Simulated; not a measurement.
# In2Tl2Se4, a composed functional: a self-consistent calculation at fixed positions

Program: an electronic-structure code (development build), plane waves with its own PAW datasets. The cell is strained, with displaced atoms. It was generated, and needn't be a real material.

## Input

Lengths are in Å, energies in eV and positions fractional. Keys for the starting density, mixing and convergence are left out.

```yaml
crystal:
  lattice:
    - [-3.957329, 3.891627, 3.460549]
    - [3.902254, -3.983585, 3.504046]
    - [4.047785, 4.074041, -3.569]
  atoms:
    - { symbol: In, position: [0.769078, 0.272539, 0.504577] }
    - { symbol: In, position: [0.260981, 0.755264, 0.532638] }
    - { symbol: Tl, position: [0.220629, 0.235158, 0.980686] }
    - { symbol: Tl, position: [0.72483, 0.737041, 0.996699] }
    - { symbol: Se, position: [0.648887, 0.15666, 0.852252] }
    - { symbol: Se, position: [0.176796, 0.375976, 0.499694] }
    - { symbol: Se, position: [0.324816, 0.82281, 0.122904] }
    - { symbol: Se, position: [0.821256, 0.666369, 0.486] }
kpoints:
  mp_grid: { grid: [2, 2, 2], shift: [0, 0, 0] }
magnetization:
  spin_polarized: false
scf:
  occupations: { method: gaussian, width: 0.0145 }
hamiltonian:
  pseudopotentials: { kind: paw }
  xc: { preset: r2scan0, exx: 0.208 }
basis:
  ecutwfc: 500
```

## Result

The hybrid ran on the mesh above. Its free energy and density were then corrected to a 4×4×3 mesh, by adding the change that an r2SCAN run showed between the two meshes.

- Free energy: -56050.0052 eV per cell, -7006.2507 eV per atom (its zero depends on the PAW datasets)
- Valence electrons: 116
- k-points at the start of the run: 8
- Spin: not polarised

Electrons near each atom are the smooth valence density's integral over a sphere (radii in Å: In 1.40, Tl 1.40, Se 1.40). The spheres may overlap, only waves up to 11 Å⁻¹ are summed, and the values aren't ionic charges.

| Atom | Electrons |
|---|---|
| In 1 | 11.43 |
| In 2 | 11.72 |
| Tl 3 | 11.15 |
| Tl 4 | 11.16 |
| Se 5 | 15.07 |
| Se 6 | 15.35 |
| Se 7 | 14.93 |
| Se 8 | 15.11 |

Long-wave Fourier components of the smooth valence density, as the integral over the cell of the density times exp(-iG·r), in electrons:

| h k l | d, Å | Re | Im |
|---|---|---|---|
| 0 0 1 | 5.689 | -9.87 | 4.14 |
| 1 -1 0 | 5.563 | -16.4 | 3.09 |
| 0 1 -1 | 5.311 | 8.96 | -2.67 |
| 1 0 -1 | 5.278 | -8.23 | 0.39 |
| 0 1 0 | 5.197 | -4.02 | 3.34 |
| 1 0 0 | 5.173 | -1.60 | -1.16 |
| 1 -1 1 | 3.981 | 7.38 | -3.26 |
| 1 -1 -1 | 3.974 | 8.29 | 2.26 |
| 1 1 -1 | 3.481 | 14.5 | -4.32 |
| 0 1 -2 | 3.233 | -38.3 | 4.22 |
| 1 0 -2 | 3.224 | 34.4 | -2.15 |
| 1 -2 1 | 3.168 | 25.7 | 7.25 |
| 0 1 1 | 3.156 | 36.7 | 2.15 |
| 1 0 1 | 3.152 | -29.1 | -3.99 |

This state isn't known to be the ground state.
